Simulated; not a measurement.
# O8Cd4Sn2, PBE: a self-consistent calculation at fixed positions

Program: an electronic-structure code (development build), plane waves with its own PAW datasets. The cell is a slab in vacuum. It was generated, and needn't be a real material.

## Input

Lengths are in Å, energies in eV and positions fractional. Keys for the starting density, mixing and convergence are left out.

```yaml
crystal:
  lattice:
    - [3.189701, 0.0, 0.0]
    - [0.75545, -10.34275, 0.0]
    - [0.0, 0.0, 16.207127]
  atoms:
    - { symbol: O, position: [0.93978, 0.300348, 0.164793] }
    - { symbol: O, position: [0.927895, 0.67542, 0.257636] }
    - { symbol: O, position: [0.909776, 0.174262, 0.335458] }
    - { symbol: O, position: [0.988929, 0.810392, 0.076703] }
    - { symbol: Cd, position: [0.484173, 0.305167, 0.053125] }
    - { symbol: Cd, position: [0.484613, 0.671449, 0.014367] }
    - { symbol: Cd, position: [0.471276, 0.160588, 0.225935] }
    - { symbol: Cd, position: [0.44234, 0.804907, 0.185233] }
    - { symbol: Sn, position: [0.987642, 0.000279, 0.031204] }
    - { symbol: Sn, position: [0.955692, 0.490919, 0.209452] }
    - { symbol: O, position: [0.474717, 0.04603, 0.107666] }
    - { symbol: O, position: [0.456069, 0.928512, 0.310201] }
    - { symbol: O, position: [0.426975, 0.430053, 0.28446] }
    - { symbol: O, position: [0.473614, 0.538757, 0.134275] }
kpoints:
  mp_grid: { grid: [6, 2, 1], shift: [0.0, 0.0, 0.0] }
magnetization:
  spin_polarized: false
scf:
  occupations: { method: fermi_dirac }
  lower_state_search: "off"
hamiltonian:
  pseudopotentials: { kind: paw }
  xc: pbe
basis:
  ecutwfc: 420
```

## Result

- Free energy: -49590.3992 eV per cell, -3542.1714 eV per atom (its zero depends on the PAW datasets)
- Energy extrapolated to zero smearing: -49590.1438 eV per cell
- Valence electrons: 156
- k-points at the start of the run: 8
- Spin: not polarised

Electrons near each atom are the smooth valence density's integral over a sphere (radii in Å: O 0.95, Cd 1.40, Sn 1.40). The spheres may overlap, only waves up to 11 Å⁻¹ are summed, and the values aren't ionic charges.

| Atom | Electrons |
|---|---|
| O 1 | 5.59 |
| O 2 | 5.47 |
| O 3 | 5.20 |
| O 4 | 5.61 |
| Cd 5 | 18.52 |
| Cd 6 | 18.56 |
| Cd 7 | 18.59 |
| Cd 8 | 18.59 |
| Sn 9 | 12.42 |
| Sn 10 | 12.73 |
| O 11 | 5.68 |
| O 12 | 5.16 |
| O 13 | 5.53 |
| O 14 | 5.67 |

Long-wave Fourier components of the smooth valence density, as its integral over the cell times exp(-iG·r), in electrons:

| h k l | d, Å | Re | Im |
|---|---|---|---|
| 0 0 1 | 16.207 | 75.4 | -100 |
| 0 1 0 | 10.343 | 1.42 | -0.41 |
| 0 1 1 | 8.719 | -7.99 | 6.77 |
| 0 1 -1 | 8.719 | 4.03 | 8.77 |
| 0 0 2 | 8.104 | -13.7 | -54.1 |
| 0 1 2 | 6.379 | 3.68 | 11.3 |
| 0 1 -2 | 6.379 | -1.15 | 5.88 |
| 0 0 3 | 5.402 | 6.63 | 1.99 |
| 0 2 0 | 5.171 | -19.4 | -5.61 |
| 0 2 1 | 4.927 | -14.5 | 9.52 |
| 0 2 -1 | 4.927 | -12.3 | -11.0 |
| 0 1 3 | 4.788 | 2.56 | -5.12 |
| 0 1 -3 | 4.788 | 5.50 | 4.45 |
| 0 2 2 | 4.359 | 4.59 | 10.6 |

This state isn't known to be the ground state.
